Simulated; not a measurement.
# NiO2H2, r2SCAN50: a self-consistent calculation at fixed positions

Program: an electronic-structure code (development build), plane waves with its own PAW datasets. The cell matches entry 1548811 of the Crystallography Open Database, at 1.006 times its volume per atom.

## Input

Lengths are in Å, energies in eV and positions fractional. Keys for the starting density, mixing and convergence are left out.

```yaml
crystal:
  lattice:
    - [3.13260993, 0.0, 0.0]
    - [-1.56630496, 2.71292155, 0.0]
    - [0.0, 0.0, 4.61455844]
  atoms:
    - { symbol: Ni, position: [0.0, 0.0, 0.0], spin: 2.0 }
    - { symbol: O, position: [0.3333, 0.6667, 0.2153], spin: 0.0 }
    - { symbol: O, position: [0.6667, 0.3333, 0.7847], spin: 0.0 }
    - { symbol: H, position: [0.3333, 0.6667, 0.4537], spin: 0.0 }
    - { symbol: H, position: [0.6667, 0.3333, 0.5463], spin: 0.0 }
kpoints:
  mp_grid: { grid: [4, 4, 2], shift: [0, 0, 0] }
magnetization:
  spin_polarized: true
scf:
  occupations: { method: cold, width: 0.0507 }
hamiltonian:
  pseudopotentials: { kind: paw }
  xc: r2scan50
basis:
  ecutwfc: 500
```

## Result

The hybrid ran on the mesh above. Its free energy and density were then corrected to a 7×7×4 mesh, by adding the change that an r2SCAN run showed between the two meshes.

- Free energy: -7009.6375 eV per cell, -1401.9275 eV per atom (its zero depends on the PAW datasets)
- Valence electrons: 32
- k-points at the start of the run: 14
- Spin: collinear
- Total spin moment of the cell: about 2.0 μB

Electrons near each atom are the smooth valence density's integral over a sphere (radii in Å: Ni 1.38, O 0.95, H 0.66). The spheres may overlap, only waves up to 11 Å⁻¹ are summed, and the values aren't ionic charges. The spin moments are the program's own, from other spheres that don't overlap.

| Atom | Electrons | Spin moment, μB |
|---|---|---|
| Ni 1 | 17.61 | 1.81 |
| O 2 | 5.84 | 0.05 |
| O 3 | 5.84 | 0.05 |
| H 4 | 0.77 | 0.00 |
| H 5 | 0.77 | 0.00 |

Long-wave Fourier components of the smooth valence density, as its integral over the cell times exp(-iG·r), in electrons:

| h k l | d, Å | Re | Im |
|---|---|---|---|
| 0 0 1 | 4.615 | 16.6 | 0.00 |
| 0 1 0 | 2.713 | 8.17 | 0.00 |
| 1 0 0 | 2.713 | 8.17 | 0.00 |
| 1 -1 0 | 2.713 | 8.16 | 0.00 |
| 0 1 1 | 2.339 | 17.8 | 0.00 |
| 0 1 -1 | 2.339 | 4.90 | 0.00 |
| 1 0 1 | 2.339 | 4.90 | 0.00 |
| 1 0 -1 | 2.339 | 17.8 | 0.00 |
| 1 -1 1 | 2.339 | 17.8 | 0.00 |
| 1 -1 -1 | 2.339 | 4.90 | 0.00 |
| 0 0 2 | 2.307 | 5.53 | 0.00 |
| 0 1 2 | 1.758 | 13.0 | 0.00 |
| 0 1 -2 | 1.758 | 9.95 | 0.00 |
| 1 0 2 | 1.758 | 9.95 | 0.00 |

This state isn't known to be the ground state.
